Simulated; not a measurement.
# H2BaGa2, PBE: a self-consistent calculation at fixed positions

Program: an electronic-structure code (development build), plane waves with its own PAW datasets. The cell is strained, with displaced atoms. It was generated, and needn't be a real material.

## Input

Lengths are in Å, energies in eV and positions fractional. Keys for the starting density, mixing and convergence are left out.

```yaml
crystal:
  lattice:
    - [2.2636, 3.759136, 0.00351]
    - [-2.371879, 3.821651, 0.021244]
    - [-0.019185, 0.015461, 4.944779]
  atoms:
    - { symbol: H, position: [0.336278, 0.323741, 0.129797] }
    - { symbol: H, position: [0.672747, 0.656221, 0.8777] }
    - { symbol: Ba, position: [0.998713, 0.004483, 0.995896] }
    - { symbol: Ga, position: [0.331237, 0.33348, 0.464518] }
    - { symbol: Ga, position: [0.668325, 0.670353, 0.532128] }
kpoints:
  mp_grid: { grid: [5, 5, 4], shift: [0.0, 0.5, 0.5] }
magnetization:
  spin_polarized: false
scf:
  occupations: { method: fermi_dirac }
  lower_state_search: "off"
hamiltonian:
  pseudopotentials: { kind: paw }
  xc: pbe
basis:
  ecutwfc: 420
```

## Result

- Free energy: -13549.5265 eV per cell, -2709.9053 eV per atom (its zero depends on the PAW datasets)
- Energy extrapolated to zero smearing: -13549.5191 eV per cell
- Valence electrons: 38
- k-points at the start of the run: 50
- Spin: not polarised

Electrons near each atom are the smooth valence density's integral over a sphere (radii in Å: H 0.66, Ba 1.40, Ga 1.40). The spheres may overlap, only waves up to 11 Å⁻¹ are summed, and the values aren't ionic charges.

| Atom | Electrons |
|---|---|
| H 1 | 0.68 |
| H 2 | 0.67 |
| Ba 3 | 7.38 |
| Ga 4 | 12.19 |
| Ga 5 | 12.15 |

Long-wave Fourier components of the smooth valence density, as its integral over the cell times exp(-iG·r), in electrons:

| h k l | d, Å | Re | Im |
|---|---|---|---|
| 0 0 1 | 4.945 | -14.3 | -0.09 |
| 0 1 0 | 4.003 | -5.86 | -0.08 |
| 1 0 0 | 3.906 | -5.87 | 0.05 |
| 1 1 0 | 3.789 | -6.54 | -0.01 |
| 0 1 1 | 3.126 | 7.74 | -0.07 |
| 0 1 -1 | 3.096 | 16.2 | -0.44 |
| 1 0 -1 | 3.070 | 16.1 | -0.17 |
| 1 0 1 | 3.060 | 7.55 | 0.26 |
| 1 1 1 | 3.017 | 16.3 | 0.02 |
| 1 1 -1 | 2.999 | 7.97 | -0.36 |
| 0 0 2 | 2.472 | 17.0 | 0.42 |
| 1 -1 0 | 2.317 | 18.3 | 0.17 |
| 1 2 0 | 2.244 | 17.7 | -0.31 |
| 2 1 0 | 2.193 | 17.3 | -0.15 |

This state isn't known to be the ground state.
